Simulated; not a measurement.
# Co4Ru4As4, r2SCAN: a self-consistent calculation at fixed positions

Program: an electronic-structure code (development build), plane waves with its own PAW datasets. The cell is a known structure type with other elements put in, then strained and with its atoms displaced. It was generated, and needn't be a real material.

## Input

Lengths are in Å, energies in eV and positions fractional. Keys for the starting density, mixing and convergence are left out.

```yaml
crystal:
  lattice:
    - [6.142536, 0.173021, -0.054387]
    - [0.10952, 3.745141, -0.037176]
    - [-0.064598, -0.069757, 7.245644]
  atoms:
    - { symbol: Co, position: [0.916318, 0.242427, 0.073251] }
    - { symbol: Co, position: [0.603862, 0.860697, 0.545641] }
    - { symbol: Co, position: [0.37771, 0.335242, 0.425089] }
    - { symbol: Co, position: [0.157867, 0.812727, 0.929041] }
    - { symbol: Ru, position: [0.980123, 0.276741, 0.642507] }
    - { symbol: Ru, position: [0.550486, 0.743327, 0.185248] }
    - { symbol: Ru, position: [0.458556, 0.188449, 0.883057] }
    - { symbol: Ru, position: [0.034137, 0.753337, 0.344425] }
    - { symbol: As, position: [0.254697, 0.26053, 0.099121] }
    - { symbol: As, position: [0.2632, 0.701879, 0.607704] }
    - { symbol: As, position: [0.73984, 0.220133, 0.375877] }
    - { symbol: As, position: [0.76012, 0.798388, 0.897083] }
kpoints:
  mp_grid: { grid: [3, 5, 3], shift: [0.5, 0.0, 0.0] }
magnetization:
  spin_polarized: false
scf:
  occupations: { method: fermi_dirac }
  lower_state_search: "off"
hamiltonian:
  pseudopotentials: { kind: paw }
  xc: r2scan
basis:
  ecutwfc: 500
```

## Result

- Free energy: -63542.1506 eV per cell, -5295.1792 eV per atom (its zero depends on the PAW datasets)
- Energy extrapolated to zero smearing: -63541.9112 eV per cell
- Valence electrons: 192
- k-points at the start of the run: 23
- Spin: not polarised

Electrons near each atom are the smooth valence density's integral over a sphere (radii in Å: Co 1.39, Ru 1.40, As 1.40). The spheres may overlap, only waves up to 11 Å⁻¹ are summed, and the values aren't ionic charges.

| Atom | Electrons |
|---|---|
| Co 1 | 17.19 |
| Co 2 | 17.20 |
| Co 3 | 17.47 |
| Co 4 | 17.19 |
| Ru 5 | 15.09 |
| Ru 6 | 15.24 |
| Ru 7 | 15.68 |
| Ru 8 | 15.20 |
| As 9 | 15.50 |
| As 10 | 15.01 |
| As 11 | 14.96 |
| As 12 | 14.52 |

Long-wave Fourier components of the smooth valence density, as its integral over the cell times exp(-iG·r), in electrons:

| h k l | d, Å | Re | Im |
|---|---|---|---|
| 0 0 1 | 7.244 | 0.12 | -8.07 |
| 1 0 0 | 6.134 | -2.35 | -7.15 |
| 1 0 -1 | 4.721 | 6.78 | -6.05 |
| 1 0 1 | 4.643 | 18.0 | -1.37 |
| 0 1 0 | 3.740 | 11.5 | -2.21 |
| 0 0 2 | 3.622 | 32.8 | 6.30 |
| 0 1 -1 | 3.349 | 22.3 | -11.9 |
| 0 1 1 | 3.298 | -2.43 | 3.93 |
| 1 1 0 | 3.278 | -2.80 | 9.05 |
| 1 0 -2 | 3.142 | 3.54 | 1.56 |
| 1 -1 0 | 3.115 | -3.34 | 17.4 |
| 1 0 2 | 3.096 | -10.0 | -13.6 |
| 2 0 0 | 3.067 | -0.17 | -0.51 |
| 1 1 -1 | 3.015 | -5.92 | -8.71 |

This state isn't known to be the ground state.
